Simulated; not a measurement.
# TiCa3O, a composed functional: a self-consistent calculation at fixed positions

Program: an electronic-structure code (development build), plane waves with its own PAW datasets. The cell is a known structure type with other elements put in, at an estimated volume. It was generated, and needn't be a real material.

## Input

Lengths are in Å, energies in eV and positions fractional. Keys for the starting density, mixing and convergence are left out.

```yaml
crystal:
  lattice:
    - [4.69047, 0.0, 0.0]
    - [0.0, 4.69047, 0.0]
    - [0.0, 0.0, 4.69047]
  atoms:
    - { symbol: Ti, position: [0.5, 0.5, 0.5], spin: 1.0 }
    - { symbol: Ca, position: [0.5, 0.0, 0.0] }
    - { symbol: Ca, position: [0.0, 0.5, 0.0] }
    - { symbol: Ca, position: [0.0, 0.0, 0.5] }
    - { symbol: O, position: [0.0, 0.0, 0.0] }
kpoints:
  mp_grid: { grid: [2, 2, 2], shift: [0, 0, 0] }
magnetization:
  spin_polarized: true
scf:
  occupations: { method: fermi_dirac }
hamiltonian:
  pseudopotentials: { kind: paw }
  xc: { preset: r2scan0, exx: 0.244 }
basis:
  ecutwfc: 500
```

## Result

The hybrid ran on the mesh above. Its free energy and density were then corrected to a 4×4×4 mesh, by adding the change that an r2SCAN run showed between the two meshes.

- Free energy: -8537.2719 eV per cell, -1707.4544 eV per atom (its zero depends on the PAW datasets)
- Valence electrons: 48
- Spin: collinear
- Total spin moment of the cell: about 4.3 μB

Electrons near each atom are the smooth valence density's integral over a sphere (radii in Å: Ti 1.40, Ca 1.40, O 0.95). The spheres may overlap, only waves up to 11 Å⁻¹ are summed, and the values aren't ionic charges. The spin moments are the program's own, from other spheres that don't overlap.

| Atom | Electrons | Spin moment, μB |
|---|---|---|
| Ti 1 | 10.77 | 2.25 |
| Ca 2 | 8.60 | 0.03 |
| Ca 3 | 8.60 | 0.03 |
| Ca 4 | 8.60 | 0.04 |
| O 5 | 5.76 | 0.04 |

Long-wave Fourier components of the smooth valence density, as its integral over the cell times exp(-iG·r), in electrons:

| h k l | d, Å | Re | Im |
|---|---|---|---|
| 0 0 1 | 4.691 | 3.29 | 0.00 |
| 0 1 0 | 4.691 | 3.36 | 0.00 |
| 1 0 0 | 4.691 | 3.36 | 0.00 |
| 0 1 1 | 3.317 | 6.68 | 0.00 |
| 0 1 -1 | 3.317 | 6.68 | 0.00 |
| 1 0 1 | 3.317 | 6.68 | 0.00 |
| 1 0 -1 | 3.317 | 6.68 | 0.00 |
| 1 1 0 | 3.317 | 6.64 | 0.00 |
| 1 -1 0 | 3.317 | 6.64 | 0.00 |
| 1 1 1 | 2.708 | -17.7 | 0.00 |
| 1 1 -1 | 2.708 | -17.7 | 0.00 |
| 1 -1 1 | 2.708 | -17.7 | 0.00 |
| 1 -1 -1 | 2.708 | -17.7 | 0.00 |
| 0 0 2 | 2.345 | 23.0 | 0.00 |

This state isn't known to be the ground state. A hybrid can settle in a wrong state on a partly filled d or f shell, so these values are doubtful.
